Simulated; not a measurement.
# KCrF6Cs2, PBE: a self-consistent calculation at fixed positions

Program: an electronic-structure code (development build), plane waves with its own PAW datasets. The cell matches entry 1532263 of the Crystallography Open Database, at 1.042 times its volume per atom.

## Input

Lengths are in Å, energies in eV and positions fractional. Keys for the starting density, mixing and convergence are left out.

```yaml
crystal:
  lattice:
    - [0.0, 4.563632, 4.563632]
    - [4.563632, 0.0, 4.563632]
    - [4.563632, 4.563632, 0.0]
  atoms:
    - { symbol: K, position: [0.5, 0.5, 0.5] }
    - { symbol: Cr, position: [0.0, 0.0, 0.0] }
    - { symbol: F, position: [0.785, 0.215, 0.215] }
    - { symbol: F, position: [0.215, 0.785, 0.215] }
    - { symbol: F, position: [0.215, 0.785, 0.785] }
    - { symbol: F, position: [0.785, 0.215, 0.785] }
    - { symbol: F, position: [0.215, 0.215, 0.785] }
    - { symbol: F, position: [0.785, 0.785, 0.215] }
    - { symbol: Cs, position: [0.25, 0.25, 0.25] }
    - { symbol: Cs, position: [0.75, 0.75, 0.75] }
kpoints:
  mp_grid: { grid: [4, 4, 4], shift: [0.0, 0.0, 0.0] }
magnetization:
  spin_polarized: false
scf:
  occupations: { method: fermi_dirac }
  lower_state_search: "off"
hamiltonian:
  pseudopotentials: { kind: paw }
  xc: pbe
basis:
  ecutwfc: 420
```

## Result

- Free energy: -21117.0241 eV per cell, -2111.7024 eV per atom (its zero depends on the PAW datasets)
- Energy extrapolated to zero smearing: -21116.8176 eV per cell
- Valence electrons: 83
- k-points at the start of the run: 8
- Spin: not polarised

Electrons near each atom are the smooth valence density's integral over a sphere (radii in Å: K 1.40, Cr 1.40, F 0.96, Cs 1.40). The spheres may overlap, only waves up to 11 Å⁻¹ are summed, and the values aren't ionic charges.

| Atom | Electrons |
|---|---|
| K 1 | 7.88 |
| Cr 2 | 13.91 |
| F 3 | 6.69 |
| F 4 | 6.69 |
| F 5 | 6.69 |
| F 6 | 6.69 |
| F 7 | 6.69 |
| F 8 | 6.69 |
| Cs 9 | 6.69 |
| Cs 10 | 6.69 |

Long-wave Fourier components of the smooth valence density, as its integral over the cell times exp(-iG·r), in electrons:

| h k l | d, Å | Re | Im |
|---|---|---|---|
| 0 0 1 | 5.270 | 13.3 | 0.00 |
| 0 1 0 | 5.270 | 13.3 | 0.00 |
| 1 0 0 | 5.270 | 13.3 | 0.00 |
| 1 1 1 | 5.270 | 13.3 | 0.00 |
| 0 1 1 | 4.564 | 21.3 | 0.00 |
| 1 0 1 | 4.564 | 21.3 | 0.00 |
| 1 1 0 | 4.564 | 21.3 | 0.00 |
| 0 1 -1 | 3.227 | 12.6 | 0.00 |
| 1 0 -1 | 3.227 | 12.6 | 0.00 |
| 1 1 2 | 3.227 | 12.6 | 0.00 |
| 1 2 1 | 3.227 | 12.6 | 0.00 |
| 1 -1 0 | 3.227 | 12.6 | 0.00 |
| 2 1 1 | 3.227 | 12.6 | 0.00 |
| 0 1 2 | 2.752 | 2.18 | 0.00 |

This state isn't known to be the ground state.
